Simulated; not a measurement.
# SbLu, PBE: a self-consistent calculation at fixed positions

Program: an electronic-structure code (development build), plane waves with its own PAW datasets. The cell is a known structure type with other elements put in, then strained and with its atoms displaced. It was generated, and needn't be a real material.

## Input

Lengths are in Å, energies in eV and positions fractional. Keys for the starting density, mixing and convergence are left out.

```yaml
crystal:
  lattice:
    - [3.84329, 0.00346, 0.038801]
    - [0.00346, 3.7851, -0.060128]
    - [0.038801, -0.060128, 3.761642]
  atoms:
    - { symbol: Sb, position: [0.987724, 0.997554, 0.009075] }
    - { symbol: Lu, position: [0.504868, 0.457053, 0.500029] }
kpoints:
  mp_grid: { grid: [5, 5, 5], shift: [0.5, 0.5, 0.0] }
magnetization:
  spin_polarized: false
scf:
  occupations: { method: fermi_dirac }
  lower_state_search: "off"
hamiltonian:
  pseudopotentials: { kind: paw }
  xc: pbe
basis:
  ecutwfc: 420
```

## Result

- Free energy: -21218.2109 eV per cell, -10609.1054 eV per atom (its zero depends on the PAW datasets)
- Energy extrapolated to zero smearing: -21218.1897 eV per cell
- Valence electrons: 40
- k-points at the start of the run: 63
- Spin: not polarised

Electrons near each atom are the smooth valence density's integral over a sphere (radii in Å: Sb 1.40, Lu 1.40). The spheres may overlap, only waves up to 11 Å⁻¹ are summed, and the values aren't ionic charges.

| Atom | Electrons |
|---|---|
| Sb 1 | 13.18 |
| Lu 2 | 22.77 |

Long-wave Fourier components of the smooth valence density, as its integral over the cell times exp(-iG·r), in electrons:

| h k l | d, Å | Re | Im |
|---|---|---|---|
| 1 0 0 | 3.843 | -8.72 | 1.43 |
| 0 1 0 | 3.784 | -7.97 | -5.00 |
| 0 0 1 | 3.760 | -8.65 | -0.61 |
| 1 0 1 | 2.715 | 24.2 | -0.34 |
| 0 1 -1 | 2.711 | 23.6 | 4.88 |
| 1 1 0 | 2.699 | 23.6 | 4.55 |
| 1 -1 0 | 2.693 | 23.3 | -4.25 |
| 1 0 -1 | 2.660 | 23.7 | 0.58 |
| 0 1 1 | 2.625 | 23.0 | 3.87 |
| 1 -1 1 | 2.229 | -6.72 | 4.14 |
| 1 1 -1 | 2.201 | -6.98 | -2.31 |
| 1 1 1 | 2.184 | -6.90 | -3.01 |
| 1 -1 -1 | 2.152 | -6.70 | 4.74 |
| 2 0 0 | 1.921 | 17.4 | 0.11 |

This state isn't known to be the ground state.
